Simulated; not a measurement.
# Cu2F2, PBE: a self-consistent calculation at fixed positions

Program: an electronic-structure code (development build), plane waves with its own PAW datasets. The cell is a known structure type with other elements put in, at an estimated volume. It was generated, and needn't be a real material.

## Input

Lengths are in Å, energies in eV and positions fractional. Keys for the starting density, mixing and convergence are left out.

```yaml
crystal:
  lattice:
    - [2.47919566, 1.81514091, 0.0]
    - [2.47919566, -1.81514091, 0.0]
    - [0.87849718, 0.0, -5.35960942]
  atoms:
    - { symbol: Cu, position: [0.5, 0.0, 0.0], spin: 1, spin_axis: [1.0, 0.0, 0.0] }
    - { symbol: Cu, position: [0.0, 0.5, 0.5], spin: 1, spin_axis: [1.0, 0.0, 0.0] }
    - { symbol: F, position: [0.4281, 0.5719, 0.75] }
    - { symbol: F, position: [0.5719, 0.4281, 0.25] }
kpoints:
  mp_grid: { grid: [6, 6, 4], shift: [0.0, 0.0, 0.5] }
magnetization:
  noncollinear: true
  spin_orbit: false
  spin_spiral: { q: [0.336, -0.131, -0.361] }
scf:
  occupations: { method: fermi_dirac }
hamiltonian:
  pseudopotentials: { kind: paw }
  xc: pbe
basis:
  ecutwfc: 420
```

## Result

- Free energy: -14864.6779 eV per cell, -3716.1695 eV per atom (its zero depends on the PAW datasets)
- Energy extrapolated to zero smearing: -14864.6519 eV per cell
- Valence electrons: 52
- k-points at the start of the run: 72
- Spin: spinor wavefunctions, with every site's spin moment under 0.01 μB

Electrons near each atom are the smooth valence density's integral over a sphere (radii in Å: Cu 1.40, F 0.96). The spheres may overlap, only waves up to 11 Å⁻¹ are summed, and the values aren't ionic charges.

| Atom | Electrons |
|---|---|
| Cu 1 | 18.53 |
| Cu 2 | 18.53 |
| F 3 | 6.71 |
| F 4 | 6.71 |

Long-wave Fourier components of the smooth valence density, as its integral over the cell times exp(-iG·r), in electrons:

| h k l | d, Å | Re | Im |
|---|---|---|---|
| 0 1 0 | 2.916 | -9.55 | 0.00 |
| 1 0 0 | 2.916 | -9.55 | 0.00 |
| 0 0 2 | 2.680 | 17.5 | 0.00 |
| 0 1 1 | 2.671 | 23.2 | 0.00 |
| 1 0 1 | 2.671 | -23.2 | 0.00 |
| 0 1 -1 | 2.463 | 30.6 | 0.00 |
| 1 0 -1 | 2.463 | -30.6 | 0.00 |
| 1 1 0 | 2.446 | -16.8 | 0.00 |
| 0 1 2 | 2.075 | 7.43 | 0.00 |
| 1 0 2 | 2.075 | 7.43 | 0.00 |
| 1 1 2 | 1.973 | -30.6 | 0.00 |
| 0 1 -2 | 1.885 | 6.71 | 0.00 |
| 1 0 -2 | 1.885 | 6.71 | 0.00 |
| 1 -1 0 | 1.815 | -16.9 | 0.00 |

This state isn't known to be the ground state.
